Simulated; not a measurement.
# Ag6Se4Rb2, r2SCAN with spin-orbit coupling: a self-consistent calculation at fixed positions

Program: an electronic-structure code (development build), plane waves with its own PAW datasets. The cell is strained, with displaced atoms. It was generated, and needn't be a real material.

## Input

Lengths are in Å, energies in eV and positions fractional. Keys for the starting density, mixing and convergence are left out.

```yaml
crystal:
  lattice:
    - [-0.074484, 4.500234, -0.013861]
    - [8.764422, -2.390853, 0.234648]
    - [3.541142, -0.035219, -7.676218]
  atoms:
    - { symbol: Ag, position: [0.059852, 0.11157, 0.600519] }
    - { symbol: Ag, position: [0.934248, 0.883371, 0.406912] }
    - { symbol: Se, position: [0.523906, 0.037572, 0.781469] }
    - { symbol: Se, position: [0.483107, 0.956503, 0.224487] }
    - { symbol: Ag, position: [0.595544, 0.189844, 0.353067] }
    - { symbol: Ag, position: [0.400093, 0.808206, 0.64504] }
    - { symbol: Ag, position: [0.69743, 0.375947, 0.5561] }
    - { symbol: Ag, position: [0.304827, 0.619117, 0.451939] }
    - { symbol: Se, position: [0.200059, 0.396945, 0.30068] }
    - { symbol: Se, position: [0.806199, 0.601273, 0.70253] }
    - { symbol: Rb, position: [0.138477, 0.272374, 0.952926] }
    - { symbol: Rb, position: [0.877203, 0.729689, 0.049645] }
kpoints:
  mp_grid: { grid: [4, 3, 3], shift: [0.0, 0.5, 0.5] }
magnetization:
  noncollinear: true
  spin_orbit: true
scf:
  occupations: { method: fermi_dirac }
hamiltonian:
  pseudopotentials: { kind: paw_fr }
  xc: r2scan
basis:
  ecutwfc: 500
```

## Result

- Free energy: -74030.8426 eV per cell, -6169.2369 eV per atom (its zero depends on the PAW datasets)
- Energy extrapolated to zero smearing: -74030.8392 eV per cell
- Valence electrons: 196
- k-points at the start of the run: 19
- Spin: spinor wavefunctions, with every site's spin moment under 0.01 μB

Electrons near each atom are the smooth valence density's integral over a sphere (radii in Å: Ag 1.40, Se 1.40, Rb 1.40). The spheres may overlap, only waves up to 11 Å⁻¹ are summed, and the values aren't ionic charges.

| Atom | Electrons |
|---|---|
| Ag 1 | 18.05 |
| Ag 2 | 18.07 |
| Se 3 | 15.03 |
| Se 4 | 15.03 |
| Ag 5 | 18.01 |
| Ag 6 | 18.03 |
| Ag 7 | 17.99 |
| Ag 8 | 18.00 |
| Se 9 | 14.98 |
| Se 10 | 15.00 |
| Rb 11 | 7.46 |
| Rb 12 | 7.45 |

Long-wave Fourier components of the smooth valence density, as its integral over the cell times exp(-iG·r), in electrons:

| h k l | d, Å | Re | Im |
|---|---|---|---|
| 0 1 0 | 8.017 | 17.1 | 0.53 |
| 0 0 1 | 7.766 | -73.3 | 1.27 |
| 0 1 1 | 7.170 | -5.11 | -0.64 |
| 0 1 -1 | 4.723 | 14.3 | -0.38 |
| 1 -1 0 | 4.368 | -19.9 | 0.71 |
| 0 2 1 | 4.326 | 26.8 | 0.59 |
| 1 0 0 | 4.295 | -16.3 | 0.26 |
| 0 1 2 | 4.207 | -6.52 | 1.74 |
| 0 2 0 | 4.008 | 2.22 | 0.95 |
| 1 -1 -1 | 3.986 | -10.5 | -0.18 |
| 1 0 1 | 3.948 | -10.8 | 1.14 |
| 0 0 2 | 3.883 | -9.39 | -0.60 |
| 1 -1 1 | 3.650 | 16.6 | -1.17 |
| 1 0 -1 | 3.594 | 13.5 | -1.20 |

This state isn't known to be the ground state.
